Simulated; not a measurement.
# La2In2Pd4, PBE: a self-consistent calculation at fixed positions

Program: an electronic-structure code (development build), plane waves with its own PAW datasets. The cell matches entry 2000487 of the Crystallography Open Database, at 1.030 times its volume per atom.

## Input

Lengths are in Å, energies in eV and positions fractional. Keys for the starting density, mixing and convergence are left out.

```yaml
crystal:
  lattice:
    - [4.6899739, 0.0, 0.0]
    - [-2.34498695, 4.0616315, 0.0]
    - [0.0, 0.0, 9.4455842]
  atoms:
    - { symbol: La, position: [0.3333, 0.6667, 0.25] }
    - { symbol: La, position: [0.6666, 0.3333, 0.75] }
    - { symbol: In, position: [0.0, 0.0, 0.0] }
    - { symbol: In, position: [0.0, 0.0, 0.5] }
    - { symbol: Pd, position: [0.3333, 0.6667, 0.5773], spin: 1, spin_axis: [0.75426, 0.34458, 0.55888] }
    - { symbol: Pd, position: [0.6666, 0.3333, 0.0773], spin: 1, spin_axis: [0.19776, 0.97389, 0.11152] }
    - { symbol: Pd, position: [0.3333, 0.6667, 0.9227], spin: 1, spin_axis: [-0.38781, 0.48126, 0.78612] }
    - { symbol: Pd, position: [0.6667, 0.3334, 0.4227], spin: 1, spin_axis: [-0.04784, -0.06339, -0.99684] }
kpoints:
  mp_grid: { grid: [5, 5, 2], shift: [0.0, 0.0, 0.0] }
magnetization:
  noncollinear: true
  spin_orbit: false
scf:
  occupations: { method: fermi_dirac }
hamiltonian:
  pseudopotentials: { kind: paw }
  xc: pbe
basis:
  ecutwfc: 420
```

## Result

- Free energy: -51593.6473 eV per cell, -6449.2059 eV per atom (its zero depends on the PAW datasets)
- Energy extrapolated to zero smearing: -51593.5497 eV per cell
- Valence electrons: 120
- k-points at the start of the run: 50
- Spin: spinor wavefunctions, with every site's spin moment under 0.01 μB

Electrons near each atom are the smooth valence density's integral over a sphere (radii in Å: La 1.40, In 1.40, Pd 1.40). The spheres may overlap, only waves up to 11 Å⁻¹ are summed, and the values aren't ionic charges.

| Atom | Electrons |
|---|---|
| La 1 | 8.20 |
| La 2 | 8.20 |
| In 3 | 11.56 |
| In 4 | 11.56 |
| Pd 5 | 17.29 |
| Pd 6 | 17.29 |
| Pd 7 | 17.29 |
| Pd 8 | 17.29 |

Long-wave Fourier components of the smooth valence density, as its integral over the cell times exp(-iG·r), in electrons:

| h k l | d, Å | Re | Im |
|---|---|---|---|
| 0 0 2 | 4.723 | 40.2 | 0.00 |
| 1 0 0 | 4.062 | -15.5 | -0.01 |
| 1 -1 0 | 4.062 | -15.5 | -0.01 |
| 0 1 0 | 4.062 | -15.5 | 0.00 |
| 1 0 1 | 3.731 | 12.4 | 0.00 |
| 1 0 -1 | 3.731 | -12.4 | 0.00 |
| 1 -1 1 | 3.731 | -12.4 | 0.00 |
| 1 -1 -1 | 3.731 | 12.4 | 0.00 |
| 0 1 1 | 3.731 | -12.4 | 0.00 |
| 0 1 -1 | 3.731 | 12.4 | -0.01 |
| 1 0 2 | 3.079 | 6.20 | 0.00 |
| 1 0 -2 | 3.079 | 6.20 | -0.01 |
| 1 -1 2 | 3.079 | 6.20 | 0.00 |
| 1 -1 -2 | 3.079 | 6.20 | 0.00 |

This state isn't known to be the ground state.
